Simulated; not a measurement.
# SrPb3, r2SCAN: a self-consistent calculation at fixed positions

Program: an electronic-structure code (development build), plane waves with its own PAW datasets. The cell is a known structure type with other elements put in, at an estimated volume. It was generated, and needn't be a real material.

## Input

Lengths are in Å, energies in eV and positions fractional. Keys for the starting density, mixing and convergence are left out.

```yaml
crystal:
  lattice:
    - [4.903446, 0.0, 0.0]
    - [0.0, 4.903446, 0.0]
    - [0.0, 0.0, 4.903446]
  atoms:
    - { symbol: Sr, position: [0.0, 0.0, 0.0] }
    - { symbol: Pb, position: [0.0, 0.5, 0.5] }
    - { symbol: Pb, position: [0.5, 0.0, 0.5] }
    - { symbol: Pb, position: [0.5, 0.5, 0.0] }
kpoints:
  mp_grid: { grid: [4, 4, 4], shift: [0.5, 0.5, 0.5] }
magnetization:
  spin_polarized: false
scf:
  occupations: { method: fermi_dirac, width: 0.0916 }
  lower_state_search: "off"
hamiltonian:
  pseudopotentials: { kind: paw }
  xc: r2scan
basis:
  ecutwfc: 500
```

## Result

- Free energy: -39319.4891 eV per cell, -9829.8723 eV per atom (its zero depends on the PAW datasets)
- Energy extrapolated to zero smearing: -39319.4625 eV per cell
- Valence electrons: 52
- k-points at the start of the run: 4
- Spin: not polarised

Electrons near each atom are the smooth valence density's integral over a sphere (radii in Å: Sr 1.40, Pb 1.40). The spheres may overlap, only waves up to 11 Å⁻¹ are summed, and the values aren't ionic charges.

| Atom | Electrons |
|---|---|
| Sr 1 | 8.08 |
| Pb 2 | 12.05 |
| Pb 3 | 12.05 |
| Pb 4 | 12.05 |

Long-wave Fourier components of the smooth valence density, as its integral over the cell times exp(-iG·r), in electrons:

| h k l | d, Å | Re | Im |
|---|---|---|---|
| 0 0 1 | 4.903 | -3.72 | 0.00 |
| 0 1 0 | 4.903 | -3.72 | 0.00 |
| 1 0 0 | 4.903 | -3.72 | 0.00 |
| 0 1 1 | 3.467 | -3.28 | 0.00 |
| 0 1 -1 | 3.467 | -3.28 | 0.00 |
| 1 0 1 | 3.467 | -3.28 | 0.00 |
| 1 0 -1 | 3.467 | -3.28 | 0.00 |
| 1 1 0 | 3.467 | -3.28 | 0.00 |
| 1 -1 0 | 3.467 | -3.28 | 0.00 |
| 1 1 1 | 2.831 | 25.3 | 0.00 |
| 1 1 -1 | 2.831 | 25.3 | 0.00 |
| 1 -1 1 | 2.831 | 25.3 | 0.00 |
| 1 -1 -1 | 2.831 | 25.3 | 0.00 |
| 0 0 2 | 2.452 | 21.0 | 0.00 |

This state isn't known to be the ground state.
